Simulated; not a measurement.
# CuCrS2, a composed functional: a self-consistent calculation at fixed positions

Program: an electronic-structure code (development build), plane waves with its own PAW datasets. The cell is strained, with displaced atoms. It was generated, and needn't be a real material.

## Input

Lengths are in Å, energies in eV and positions fractional. Keys for the starting density, mixing and convergence are left out.

```yaml
crystal:
  lattice:
    - [1.754397, 3.032643, 0.001621]
    - [-1.743365, 3.026274, -0.00399]
    - [0.00635, -2.022083, 6.266883]
  atoms:
    - { symbol: Cu, position: [0.173443, 0.095586, 0.435095], spin: 1.0 }
    - { symbol: Cr, position: [0.962488, 0.015578, 0.00458], spin: -3.0 }
    - { symbol: S, position: [0.305137, 0.371383, 0.820715] }
    - { symbol: S, position: [0.737961, 0.788302, 0.176261] }
kpoints:
  mp_grid: { grid: [6, 6, 3], shift: [0, 0, 0] }
magnetization:
  spin_polarized: true
scf:
  occupations: { method: fermi_dirac, width: 0.0562 }
hamiltonian:
  pseudopotentials: { kind: paw }
  xc:
    exchange: pbe
    correlation: pbe
    exx: { coeff: 0.19, omega: 0.164 }
basis:
  ecutwfc: 420
```

## Result

- Free energy: -11807.1291 eV per cell, -2951.7823 eV per atom (its zero depends on the PAW datasets)
- Energy extrapolated to zero smearing: -11807.1291 eV per cell
- Valence electrons: 45
- k-points at the start of the run: 56
- Spin: collinear
- Total spin moment of the cell: about -3.0 μB

Electrons near each atom are the smooth valence density's integral over a sphere (radii in Å: Cu 1.40, Cr 1.40, S 1.32). The spheres may overlap, only waves up to 11 Å⁻¹ are summed, and the values aren't ionic charges. The spin moments are the program's own, from other spheres that don't overlap.

| Atom | Electrons | Spin moment, μB |
|---|---|---|
| Cu 1 | 18.29 | -0.03 |
| Cr 2 | 14.15 | -2.35 |
| S 3 | 5.63 | 0.02 |
| S 4 | 5.75 | 0.01 |

Long-wave Fourier components of the smooth valence density, as the integral over the cell of the density times exp(-iG·r), in electrons:

| h k l | d, Å | Re | Im |
|---|---|---|---|
| 0 0 1 | 6.266 | 0.65 | -7.29 |
| 0 0 2 | 3.133 | 16.3 | 10.2 |
| 1 0 0 | 2.996 | 14.8 | -10.6 |
| 1 1 -1 | 2.991 | 16.6 | 14.1 |
| 0 1 0 | 2.985 | 20.1 | -8.50 |
| 1 0 -1 | 2.885 | 3.01 | 17.4 |
| 1 1 0 | 2.883 | 3.82 | -10.3 |
| 0 1 -1 | 2.882 | -2.76 | 13.9 |
| 1 0 1 | 2.552 | 0.62 | 9.82 |
| 1 1 -2 | 2.547 | -0.01 | -8.38 |
| 0 1 1 | 2.540 | -2.50 | 0.17 |
| 0 1 -2 | 2.360 | 8.17 | -12.1 |
| 1 0 -2 | 2.358 | 1.24 | -9.54 |
| 1 1 1 | 2.358 | 2.09 | 14.7 |

This state isn't known to be the ground state. A hybrid can settle in a wrong state on a partly filled d or f shell, so these values are doubtful.
